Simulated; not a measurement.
# Ge4Al4Dy2, PBE: a self-consistent calculation at fixed positions

Program: an electronic-structure code (development build), plane waves with its own PAW datasets. The cell is a known structure type with other elements put in, at an estimated volume. It was generated, and needn't be a real material.

## Input

Lengths are in Å, energies in eV and positions fractional. Keys for the starting density, mixing and convergence are left out.

```yaml
crystal:
  lattice:
    - [0.0, 7.27813044, 0.0]
    - [-2.10101668, 3.63906522, 6.72482911]
    - [2.10101668, 3.63906522, 6.72482911]
  atoms:
    - { symbol: Ge, position: [0.200625, 0.132775, 0.132675] }
    - { symbol: Ge, position: [0.700625, 0.632775, 0.632675] }
    - { symbol: Ge, position: [0.299375, 0.367225, 0.367325] }
    - { symbol: Ge, position: [0.799375, 0.867225, 0.867325] }
    - { symbol: Al, position: [0.0122, 0.3212, 0.3211] }
    - { symbol: Al, position: [0.5122, 0.8212, 0.8211] }
    - { symbol: Al, position: [0.4878, 0.1788, 0.1789] }
    - { symbol: Al, position: [0.9878, 0.6788, 0.6789] }
    - { symbol: Dy, position: [0.0, 0.0, 0.0] }
    - { symbol: Dy, position: [0.5, 0.5, 0.5] }
kpoints:
  mp_grid: { grid: [3, 5, 5], shift: [0.5, 0.0, 0.0] }
magnetization:
  spin_polarized: true
scf:
  occupations: { method: fermi_dirac }
hamiltonian:
  pseudopotentials: { kind: paw }
  xc: pbe
basis:
  ecutwfc: 420
```

## Result

- Free energy: -40545.1217 eV per cell, -4054.5122 eV per atom (its zero depends on the PAW datasets)
- Energy extrapolated to zero smearing: -40544.9715 eV per cell
- Valence electrons: 108
- k-points at the start of the run: 38
- Spin: collinear
- Total spin moment of the cell: about 9.1 μB

Electrons near each atom are the smooth valence density's integral over a sphere (radii in Å: Ge 1.40, Al 1.40, Dy 1.40). The spheres may overlap, only waves up to 11 Å⁻¹ are summed, and the values aren't ionic charges. The spin moments are the program's own, from other spheres that don't overlap.

| Atom | Electrons | Spin moment, μB |
|---|---|---|
| Ge 1 | 13.29 | -0.01 |
| Ge 2 | 13.29 | -0.01 |
| Ge 3 | 13.29 | -0.01 |
| Ge 4 | 13.29 | -0.01 |
| Al 5 | 2.26 | -0.01 |
| Al 6 | 2.26 | -0.01 |
| Al 7 | 2.26 | -0.01 |
| Al 8 | 2.26 | -0.01 |
| Dy 9 | 17.81 | 4.57 |
| Dy 10 | 17.81 | 4.57 |

Long-wave Fourier components of the smooth valence density, as its integral over the cell times exp(-iG·r), in electrons:

| h k l | d, Å | Re | Im |
|---|---|---|---|
| 0 1 1 | 6.725 | 25.2 | 0.00 |
| 1 0 1 | 3.639 | 5.03 | 0.00 |
| 1 1 0 | 3.639 | 5.01 | 0.00 |
| 2 1 1 | 3.639 | 5.01 | 0.00 |
| 0 2 2 | 3.362 | -14.1 | 0.00 |
| 1 0 -1 | 3.200 | 62.1 | 0.00 |
| 1 1 2 | 3.200 | -4.06 | 0.00 |
| 1 2 1 | 3.200 | -4.05 | 0.00 |
| 1 -1 0 | 3.200 | 62.1 | 0.00 |
| 2 0 0 | 3.200 | -4.07 | 0.00 |
| 2 2 2 | 3.200 | 62.2 | 0.00 |
| 1 2 3 | 2.470 | 43.8 | 0.00 |
| 1 -2 -1 | 2.470 | 33.0 | 0.00 |
| 1 -1 -2 | 2.470 | 33.0 | 0.00 |

This state isn't known to be the ground state. An open f shell has many self-consistent states, and a run often ends in a higher one.
